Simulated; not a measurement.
# O6W2, HSE06: a self-consistent calculation at fixed positions

Program: an electronic-structure code (development build), plane waves with its own PAW datasets. The cell is strained, with displaced atoms. It was generated, and needn't be a real material.

## Input

Lengths are in Å, energies in eV and positions fractional. Keys for the starting density, mixing and convergence are left out.

```yaml
crystal:
  lattice:
    - [5.75561167, -0.03317251, 0.04676713]
    - [-0.03317251, 5.69083593, -0.02241743]
    - [0.03151186, -0.01510494, 3.86482986]
  atoms:
    - { symbol: O, position: [0.25022744, 0.2493369, 0.47223771] }
    - { symbol: O, position: [0.74910126, 0.75613939, 0.52238629] }
    - { symbol: W, position: [0.25937064, 0.25790122, 0.92760221] }
    - { symbol: W, position: [0.7549168, 0.75662842, 0.08498844] }
    - { symbol: O, position: [0.99403697, 0.99276795, 0.99669366] }
    - { symbol: O, position: [0.50736137, 0.99599249, 0.00020702] }
    - { symbol: O, position: [0.50970412, 0.49522493, 0.00343869] }
    - { symbol: O, position: [0.99601511, 0.50350373, 0.99342008] }
kpoints:
  mp_grid: { grid: [2, 2, 3], shift: [0, 0, 0] }
magnetization:
  spin_polarized: false
scf:
  occupations: { method: fermi_dirac }
hamiltonian:
  pseudopotentials: { kind: paw }
  xc: hse06
basis:
  ecutwfc: 420
```

## Result

The hybrid ran on the mesh above. Its free energy and density were then corrected to a 3×3×5 mesh, by adding the change that a PBE run showed between the two meshes.

- Free energy: -24173.7558 eV per cell, -3021.7195 eV per atom (its zero depends on the PAW datasets)
- Valence electrons: 64
- k-points at the start of the run: 8
- Spin: not polarised

Electrons near each atom are the smooth valence density's integral over a sphere (radii in Å: O 0.95, W 1.40). The spheres may overlap, only waves up to 11 Å⁻¹ are summed, and the values aren't ionic charges.

| Atom | Electrons |
|---|---|
| O 1 | 5.82 |
| O 2 | 5.89 |
| W 3 | 12.62 |
| W 4 | 13.11 |
| O 5 | 5.68 |
| O 6 | 5.66 |
| O 7 | 5.68 |
| O 8 | 5.65 |

Long-wave Fourier components of the smooth valence density, as its integral over the cell times exp(-iG·r), in electrons:

| h k l | d, Å | Re | Im |
|---|---|---|---|
| 1 0 0 | 5.755 | -0.32 | 1.00 |
| 0 1 0 | 5.690 | 0.16 | 0.38 |
| 1 -1 0 | 4.070 | 28.3 | -0.16 |
| 1 1 0 | 4.023 | -28.1 | 2.21 |
| 0 0 1 | 3.864 | 25.7 | -0.60 |
| 1 0 1 | 3.232 | 5.59 | 0.59 |
| 0 1 -1 | 3.208 | -5.96 | 0.34 |
| 0 1 1 | 3.186 | 5.41 | -0.30 |
| 1 0 -1 | 3.184 | -5.82 | 0.43 |
| 2 0 0 | 2.877 | -4.54 | 0.83 |
| 0 2 0 | 2.845 | -4.44 | 2.25 |
| 1 -1 1 | 2.826 | 2.96 | -1.26 |
| 1 1 1 | 2.795 | -2.90 | 1.71 |
| 1 -1 -1 | 2.779 | 2.79 | 0.33 |

This state isn't known to be the ground state.
